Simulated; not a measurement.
# Th4Zn2, PBE: a self-consistent calculation at fixed positions

Program: an electronic-structure code (development build), plane waves with its own PAW datasets. The cell is a crystal's, with a point defect. It was generated, and needn't be a real material.

## Input

Lengths are in Å, energies in eV and positions fractional. Keys for the starting density, mixing and convergence are left out.

```yaml
crystal:
  lattice:
    - [0.017648, 0.028609, 5.719901]
    - [3.767709, -3.681905, 2.852575]
    - [3.886382, 3.818225, -2.828826]
  atoms:
    - { symbol: Th, position: [0.254561, 0.971243, 0.002322] }
    - { symbol: Zn, position: [0.772332, 0.990374, 0.012881] }
    - { symbol: Th, position: [0.663324, 0.498081, 0.797299] }
    - { symbol: Th, position: [0.151857, 0.172314, 0.48989] }
    - { symbol: Zn, position: [0.354377, 0.483125, 0.201458] }
    - { symbol: Th, position: [0.847542, 0.819487, 0.492975] }
kpoints:
  mp_grid: { grid: [4, 4, 4], shift: [0.0, 0.0, 0.5] }
magnetization:
  spin_polarized: false
scf:
  occupations: { method: fermi_dirac }
  lower_state_search: "off"
hamiltonian:
  pseudopotentials: { kind: paw }
  xc: pbe
basis:
  ecutwfc: 420
```

## Result

- Free energy: -59571.5331 eV per cell, -9928.5889 eV per atom (its zero depends on the PAW datasets)
- Energy extrapolated to zero smearing: -59571.4038 eV per cell
- Valence electrons: 72
- k-points at the start of the run: 32
- Spin: not polarised

Electrons near each atom are the smooth valence density's integral over a sphere (radii in Å: Th 1.40, Zn 1.40). The spheres may overlap, only waves up to 11 Å⁻¹ are summed, and the values aren't ionic charges.

| Atom | Electrons |
|---|---|
| Th 1 | 8.88 |
| Zn 2 | 11.47 |
| Th 3 | 8.59 |
| Th 4 | 8.66 |
| Zn 5 | 11.07 |
| Th 6 | 8.69 |

Long-wave Fourier components of the smooth valence density, as the integral over the cell of the density times exp(-iG·r), in electrons:

| h k l | d, Å | Re | Im |
|---|---|---|---|
| 0 0 1 | 5.463 | 7.99 | -4.10 |
| 0 1 0 | 5.271 | 7.25 | 1.09 |
| 1 1 0 | 4.594 | 4.28 | 5.37 |
| 1 0 0 | 4.575 | -0.41 | 0.91 |
| 1 0 -1 | 4.568 | 2.94 | 0.32 |
| 1 1 -1 | 4.532 | -3.32 | 5.21 |
| 0 1 1 | 3.825 | 4.53 | 3.58 |
| 0 1 -1 | 3.762 | 6.40 | -1.37 |
| 1 1 1 | 2.974 | 17.0 | 3.87 |
| 1 0 1 | 2.954 | -13.9 | 6.40 |
| 1 0 -2 | 2.948 | 15.1 | 5.43 |
| 1 1 -2 | 2.924 | -14.4 | 3.23 |
| 1 2 0 | 2.899 | -11.0 | -0.03 |
| 1 -1 -1 | 2.897 | -12.8 | 10.1 |

This state isn't known to be the ground state.
